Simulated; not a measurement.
# W4Hg3Bi, PBE: a self-consistent calculation at fixed positions

Program: an electronic-structure code (development build), plane waves with its own PAW datasets. The cell is a crystal's, with a point defect. It was generated, and needn't be a real material.

## Input

Lengths are in Å, energies in eV and positions fractional. Keys for the starting density, mixing and convergence are left out.

```yaml
crystal:
  lattice:
    - [3.629002, 0.033154, -3.601226]
    - [0.07333, 7.051898, 0.007023]
    - [3.464074, 0.040176, 3.436297]
  atoms:
    - { symbol: W, position: [0.997938, 0.994637, 0.984371], spin: 1.0 }
    - { symbol: W, position: [0.987005, 0.481776, 0.013133], spin: -1.0 }
    - { symbol: W, position: [0.51512, 0.997242, 0.484087], spin: 1.0 }
    - { symbol: W, position: [0.492826, 0.506421, 0.507533], spin: -1.0 }
    - { symbol: Hg, position: [0.997976, 0.255343, 0.505827] }
    - { symbol: Bi, position: [0.990643, 0.756675, 0.507794] }
    - { symbol: Hg, position: [0.505435, 0.254565, 0.008361] }
    - { symbol: Hg, position: [0.531942, 0.74706, 0.996041] }
kpoints:
  mp_grid: { grid: [4, 3, 4], shift: [0.0, 0.5, 0.5] }
magnetization:
  spin_polarized: true
  magnetic_field: 7.02
scf:
  occupations: { method: gaussian, width: 0.0503 }
hamiltonian:
  pseudopotentials: { kind: paw }
  xc: pbe
basis:
  ecutwfc: 420
```

## Result

- Free energy: -95364.0824 eV per cell, -11920.5103 eV per atom (its zero depends on the PAW datasets)
- Energy extrapolated to zero smearing: -95364.0782 eV per cell
- Valence electrons: 131
- k-points at the start of the run: 24
- Spin: collinear
- Total spin moment of the cell: about 0.1 μB

Electrons near each atom are the smooth valence density's integral over a sphere (radii in Å: W 1.40, Hg 1.40, Bi 1.40). The spheres may overlap, only waves up to 11 Å⁻¹ are summed, and the values aren't ionic charges. The spin moments are the program's own, from other spheres that don't overlap.

| Atom | Electrons | Spin moment, μB |
|---|---|---|
| W 1 | 11.99 | 0.93 |
| W 2 | 11.98 | -0.97 |
| W 3 | 11.97 | -0.98 |
| W 4 | 11.96 | 1.07 |
| Hg 5 | 18.66 | 0.00 |
| Bi 6 | 12.93 | 0.00 |
| Hg 7 | 18.64 | 0.00 |
| Hg 8 | 18.67 | 0.01 |

Long-wave Fourier components of the smooth valence density, as its integral over the cell times exp(-iG·r), in electrons:

| h k l | d, Å | Re | Im |
|---|---|---|---|
| 0 1 0 | 7.051 | -0.83 | -5.39 |
| 1 0 0 | 5.112 | -4.76 | 6.41 |
| 0 0 1 | 4.879 | 5.08 | 0.31 |
| 1 1 0 | 4.165 | -2.11 | -5.46 |
| 1 -1 0 | 4.113 | 3.62 | 6.75 |
| 0 1 1 | 4.043 | -1.80 | 4.03 |
| 0 1 -1 | 3.982 | 0.68 | 3.36 |
| 1 0 1 | 3.543 | -17.0 | 4.92 |
| 0 2 0 | 3.525 | -17.4 | 4.16 |
| 1 0 -1 | 3.516 | -17.1 | 0.99 |
| 1 1 1 | 3.193 | -0.09 | 5.57 |
| 1 -1 -1 | 3.150 | 3.43 | -9.10 |
| 1 1 -1 | 3.143 | -2.01 | 0.73 |
| 1 -1 1 | 3.140 | 1.48 | -3.85 |

This state isn't known to be the ground state.
